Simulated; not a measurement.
# Na2As4In2K4, a composed functional: a self-consistent calculation at fixed positions

Program: an electronic-structure code (development build), plane waves with its own PAW datasets. The cell matches entry 8104488 of the Crystallography Open Database, at 0.992 times its volume per atom.

## Input

Lengths are in Å, energies in eV and positions fractional. Keys for the starting density, mixing and convergence are left out.

```yaml
crystal:
  lattice:
    - [0.0, 0.0, 6.764759]
    - [6.752791, 0.0, 0.0]
    - [3.376395, 7.623556, -3.382379]
  atoms:
    - { symbol: Na, position: [0.25, 0.0, 0.0] }
    - { symbol: Na, position: [0.75, 0.0, 0.0] }
    - { symbol: As, position: [0.60102, 0.61508, 0.20204] }
    - { symbol: As, position: [0.39898, 0.38492, 0.79796] }
    - { symbol: As, position: [0.89898, 0.81712, 0.79796] }
    - { symbol: As, position: [0.10102, 0.18288, 0.20204] }
    - { symbol: In, position: [0.75, 0.5, 0.0] }
    - { symbol: In, position: [0.25, 0.5, 0.0] }
    - { symbol: K, position: [0.8239, 0.41513, 0.6478] }
    - { symbol: K, position: [0.1761, 0.58487, 0.3522] }
    - { symbol: K, position: [0.6761, 0.06293, 0.3522] }
    - { symbol: K, position: [0.3239, 0.93707, 0.6478] }
kpoints:
  mp_grid: { grid: [3, 3, 3], shift: [0.0, 0.0, 0.0] }
magnetization:
  spin_polarized: false
scf:
  occupations: { method: fermi_dirac }
  lower_state_search: "off"
hamiltonian:
  pseudopotentials: { kind: paw }
  xc: { exchange: { rpbe: 0.32, pbe: 0.68 }, correlation: lyp }
basis:
  ecutwfc: 420
```

## Result

- Free energy: -39770.3540 eV per cell, -3314.1962 eV per atom (its zero depends on the PAW datasets)
- Energy extrapolated to zero smearing: -39770.3514 eV per cell
- Valence electrons: 140
- k-points at the start of the run: 8
- Spin: not polarised

Electrons near each atom are the smooth valence density's integral over a sphere (radii in Å: Na 1.40, As 1.40, In 1.40, K 1.40). The spheres may overlap, only waves up to 11 Å⁻¹ are summed, and the values aren't ionic charges.

| Atom | Electrons |
|---|---|
| Na 1 | 8.34 |
| Na 2 | 8.34 |
| As 3 | 14.07 |
| As 4 | 14.07 |
| As 5 | 14.07 |
| As 6 | 14.07 |
| In 7 | 11.52 |
| In 8 | 11.52 |
| K 9 | 7.83 |
| K 10 | 7.83 |
| K 11 | 7.83 |
| K 12 | 7.83 |

Long-wave Fourier components of the smooth valence density, as its integral over the cell times exp(-iG·r), in electrons:

| h k l | d, Å | Re | Im |
|---|---|---|---|
| 0 0 1 | 7.624 | 38.0 | 0.00 |
| 0 1 0 | 6.174 | -14.4 | 0.00 |
| 0 1 1 | 6.174 | -14.4 | 0.00 |
| 0 1 2 | 4.061 | -2.00 | 0.00 |
| 0 1 -1 | 4.061 | -2.00 | 0.00 |
| 1 -1 0 | 4.049 | 24.9 | 0.00 |
| 1 1 1 | 4.049 | -24.9 | 0.00 |
| 1 1 -1 | 4.049 | 24.9 | 0.00 |
| 1 -1 -2 | 4.049 | -24.9 | 0.00 |
| 0 0 2 | 3.812 | -12.8 | 0.00 |
| 2 0 -1 | 3.382 | 35.6 | 0.00 |
| 0 2 1 | 3.376 | -31.1 | 0.00 |
| 2 0 0 | 3.092 | -29.3 | 0.00 |
| 2 0 -2 | 3.092 | -29.3 | 0.00 |

This state isn't known to be the ground state.
